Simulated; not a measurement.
# Cd2Cu2Ge8, LDA with spin-orbit coupling: a self-consistent calculation at fixed positions

Program: an electronic-structure code (development build), plane waves with its own PAW datasets. The cell is a known structure type with other elements put in, at an estimated volume. It was generated, and needn't be a real material.

## Input

Lengths are in Å, energies in eV and positions fractional. Keys for the starting density, mixing and convergence are left out.

```yaml
crystal:
  lattice:
    - [0.0, 5.827593, 0.0]
    - [5.827593, 0.0, 0.0]
    - [2.913797, 2.913797, -5.64384]
  atoms:
    - { symbol: Cd, position: [0.25, 0.25, 0.5] }
    - { symbol: Cd, position: [0.75, 0.75, 0.5] }
    - { symbol: Cu, position: [0.5, 0.0, 0.0] }
    - { symbol: Cu, position: [0.0, 0.5, 0.0] }
    - { symbol: Ge, position: [0.8101, 0.3101, 0.746] }
    - { symbol: Ge, position: [0.3101, 0.4439, 0.746] }
    - { symbol: Ge, position: [0.4439, 0.9439, 0.746] }
    - { symbol: Ge, position: [0.9439, 0.8101, 0.746] }
    - { symbol: Ge, position: [0.6899, 0.5561, 0.254] }
    - { symbol: Ge, position: [0.1899, 0.6899, 0.254] }
    - { symbol: Ge, position: [0.0561, 0.1899, 0.254] }
    - { symbol: Ge, position: [0.5561, 0.0561, 0.254] }
kpoints:
  mp_grid: { grid: [4, 4, 3], shift: [0.0, 0.0, 0.0] }
magnetization:
  noncollinear: true
  spin_orbit: true
scf:
  occupations: { method: fermi_dirac, width: 0.1117 }
hamiltonian:
  pseudopotentials: { kind: paw_fr }
  xc: lda
basis:
  ecutwfc: 420
```

## Result

- Free energy: -63070.5806 eV per cell, -5255.8817 eV per atom (its zero depends on the PAW datasets)
- Energy extrapolated to zero smearing: -63070.4875 eV per cell
- Valence electrons: 190
- k-points at the start of the run: 17
- Spin: spinor wavefunctions, with every site's spin moment under 0.01 μB

Electrons near each atom are the smooth valence density's integral over a sphere (radii in Å: Cd 1.40, Cu 1.40, Ge 1.40). The spheres may overlap, only waves up to 11 Å⁻¹ are summed, and the values aren't ionic charges.

| Atom | Electrons |
|---|---|
| Cd 1 | 19.49 |
| Cd 2 | 19.49 |
| Cu 3 | 19.85 |
| Cu 4 | 19.85 |
| Ge 5 | 13.26 |
| Ge 6 | 13.26 |
| Ge 7 | 13.26 |
| Ge 8 | 13.26 |
| Ge 9 | 13.26 |
| Ge 10 | 13.26 |
| Ge 11 | 13.26 |
| Ge 12 | 13.26 |

Long-wave Fourier components of the smooth valence density, as its integral over the cell times exp(-iG·r), in electrons:

| h k l | d, Å | Re | Im |
|---|---|---|---|
| 0 0 1 | 5.644 | -2.75 | 0.00 |
| 1 -1 0 | 4.121 | -15.8 | 0.00 |
| 1 1 1 | 4.121 | -15.8 | 0.00 |
| 1 -1 1 | 3.328 | -58.8 | 0.00 |
| 1 1 0 | 3.328 | -58.8 | 0.00 |
| 1 -1 -1 | 3.328 | -58.8 | 0.00 |
| 1 1 2 | 3.328 | -58.8 | 0.00 |
| 0 2 1 | 2.914 | 4.29 | 0.00 |
| 2 0 1 | 2.914 | 4.29 | 0.00 |
| 0 0 2 | 2.822 | -20.4 | 0.00 |
| 0 2 0 | 2.589 | 4.30 | 0.00 |
| 2 0 2 | 2.589 | 4.30 | 0.00 |
| 0 2 2 | 2.589 | 4.30 | 0.00 |
| 2 0 0 | 2.589 | 4.30 | 0.00 |

This state isn't known to be the ground state.
